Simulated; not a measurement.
# Cu2Cr2O8, PBE +U: a self-consistent calculation at fixed positions

Program: an electronic-structure code (development build), plane waves with its own PAW datasets. The cell is a known structure type with other elements put in, at an estimated volume. It was generated, and needn't be a real material.

## Input

Lengths are in Å, energies in eV and positions fractional. Keys for the starting density, mixing and convergence are left out.

```yaml
crystal:
  lattice:
    - [2.83394961, 4.26221043, 0.0]
    - [2.83394961, -4.26221043, 0.0]
    - [0.0, 0.0, -6.39639365]
  atoms:
    - { symbol: Cu, position: [0.0, 0.0, 0.0], spin: 1.0 }
    - { symbol: Cu, position: [0.0, 0.0, 0.5], spin: -1.0 }
    - { symbol: Cr, position: [0.357, 0.643, 0.75], spin: 3.0 }
    - { symbol: Cr, position: [0.643, 0.357, 0.25], spin: -3.0 }
    - { symbol: O, position: [0.24, 0.76, 0.967] }
    - { symbol: O, position: [0.76, 0.24, 0.467] }
    - { symbol: O, position: [0.76, 0.24, 0.033] }
    - { symbol: O, position: [0.24, 0.76, 0.533] }
    - { symbol: O, position: [0.722, 0.778, 0.75] }
    - { symbol: O, position: [0.278, 0.222, 0.25] }
    - { symbol: O, position: [0.778, 0.722, 0.25] }
    - { symbol: O, position: [0.222, 0.278, 0.75] }
kpoints:
  mp_grid: { grid: [4, 4, 3], shift: [0.0, 0.0, 0.0] }
magnetization:
  spin_polarized: true
scf:
  occupations: { method: fermi_dirac }
hamiltonian:
  pseudopotentials: { kind: paw }
  xc: pbe
  hubbard:
    projectors: all-electron-ortho-atomic
    sites:
      - { species: Cr, l: d, u_eff: 1.33 }
      - { species: Cu, l: d, u_eff: 6.47 }
      - { species: O, l: p, u_eff: 5.26 }
basis:
  ecutwfc: 420
```

## Result

- Free energy: -24514.8921 eV per cell, -2042.9077 eV per atom (its zero depends on the PAW datasets)
- Energy extrapolated to zero smearing: -24514.8919 eV per cell
- Valence electrons: 114
- k-points at the start of the run: 17
- Spin: collinear
- Total spin moment of the cell: about 0.0 μB

Electrons near each atom are the smooth valence density's integral over a sphere (radii in Å: Cu 1.40, Cr 1.40, O 0.95). The spheres may overlap, only waves up to 11 Å⁻¹ are summed, and the values aren't ionic charges. The spin moments are the program's own, from other spheres that don't overlap.

| Atom | Electrons | Spin moment, μB |
|---|---|---|
| Cu 1 | 18.31 | 0.83 |
| Cu 2 | 18.31 | -0.83 |
| Cr 3 | 15.56 | 0.00 |
| Cr 4 | 15.56 | 0.00 |
| O 5 | 5.64 | 0.03 |
| O 6 | 5.64 | -0.03 |
| O 7 | 5.64 | 0.03 |
| O 8 | 5.64 | -0.03 |
| O 9 | 5.70 | 0.00 |
| O 10 | 5.70 | 0.00 |
| O 11 | 5.70 | 0.00 |
| O 12 | 5.70 | 0.00 |

Long-wave Fourier components of the smooth valence density, as its integral over the cell times exp(-iG·r), in electrons:

| h k l | d, Å | Re | Im |
|---|---|---|---|
| 1 0 0 | 4.720 | 20.4 | 0.00 |
| 0 1 0 | 4.720 | 20.4 | 0.00 |
| 1 -1 0 | 4.262 | 26.2 | 0.00 |
| 1 0 1 | 3.798 | 20.2 | 0.00 |
| 1 0 -1 | 3.798 | -20.2 | 0.00 |
| 0 1 1 | 3.798 | -20.2 | 0.00 |
| 0 1 -1 | 3.798 | 20.2 | 0.00 |
| 1 -1 1 | 3.547 | -25.6 | 0.00 |
| 1 -1 -1 | 3.547 | 25.6 | 0.00 |
| 0 0 2 | 3.198 | 8.76 | 0.00 |
| 1 1 0 | 2.834 | 45.0 | 0.00 |
| 0 1 2 | 2.648 | 38.3 | 0.00 |
| 0 1 -2 | 2.648 | 38.3 | 0.00 |
| 1 0 2 | 2.648 | 38.3 | 0.00 |

This state isn't known to be the ground state.
